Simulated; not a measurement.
# Y2Ge2Al2, a composed functional: a self-consistent calculation at fixed positions

Program: an electronic-structure code (development build), plane waves with its own PAW datasets. The cell is a known structure type with other elements put in, then strained and with its atoms displaced. It was generated, and needn't be a real material.

## Input

Lengths are in Å, energies in eV and positions fractional. Keys for the starting density, mixing and convergence are left out.

```yaml
crystal:
  lattice:
    - [4.355201, 0.008833, -0.006484]
    - [0.008833, 4.366748, 0.018387]
    - [-0.011565, 0.032796, 7.746911]
  atoms:
    - { symbol: "Y", position: [0.247548, 0.300869, 0.619613] }
    - { symbol: "Y", position: [0.729622, 0.735427, 0.385375] }
    - { symbol: Ge, position: [0.226635, 0.271008, 0.220926] }
    - { symbol: Ge, position: [0.742175, 0.72173, 0.791934] }
    - { symbol: Al, position: [0.694381, 0.296013, 0.023819] }
    - { symbol: Al, position: [0.175423, 0.737431, 0.011623] }
kpoints:
  mp_grid: { grid: [4, 4, 3], shift: [0.5, 0.0, 0.5] }
magnetization:
  spin_polarized: false
scf:
  occupations: { method: methfessel_paxton, width: 0.1633 }
  lower_state_search: "off"
hamiltonian:
  pseudopotentials: { kind: paw }
  xc:
    exchange: { pbe: { weight: 1.0, kappa: 0.941, mu: 0.2115 } }
    correlation: pbe
basis:
  ecutwfc: 420
```

## Result

- Free energy: -17352.1853 eV per cell, -2892.0309 eV per atom (its zero depends on the PAW datasets)
- Energy extrapolated to zero smearing: -17352.1849 eV per cell
- Valence electrons: 56
- k-points at the start of the run: 24
- Spin: not polarised

Electrons near each atom are the smooth valence density's integral over a sphere (radii in Å: Y 1.40, Ge 1.40, Al 1.40). The spheres may overlap, only waves up to 11 Å⁻¹ are summed, and the values aren't ionic charges.

| Atom | Electrons |
|---|---|
| Y 1 | 8.78 |
| Y 2 | 8.79 |
| Ge 3 | 12.97 |
| Ge 4 | 12.92 |
| Al 5 | 1.99 |
| Al 6 | 1.99 |

Long-wave Fourier components of the smooth valence density, as its integral over the cell times exp(-iG·r), in electrons:

| h k l | d, Å | Re | Im |
|---|---|---|---|
| 0 0 1 | 7.747 | -3.78 | -0.53 |
| 0 1 0 | 4.367 | -7.08 | 0.36 |
| 1 0 0 | 4.355 | 0.46 | 0.14 |
| 0 0 2 | 3.873 | -16.2 | 1.07 |
| 0 1 1 | 3.818 | -11.7 | -0.89 |
| 1 0 -1 | 3.801 | 13.2 | 2.30 |
| 1 0 1 | 3.792 | -11.5 | -0.62 |
| 0 1 -1 | 3.790 | 13.4 | 1.94 |
| 1 1 0 | 3.090 | -28.7 | -1.58 |
| 1 -1 0 | 3.077 | 28.5 | 2.82 |
| 0 1 2 | 2.910 | -15.5 | 1.83 |
| 1 0 -2 | 2.899 | 17.0 | 2.30 |
| 1 0 2 | 2.890 | -18.8 | -0.51 |
| 0 1 -2 | 2.885 | 19.9 | 0.28 |

This state isn't known to be the ground state.
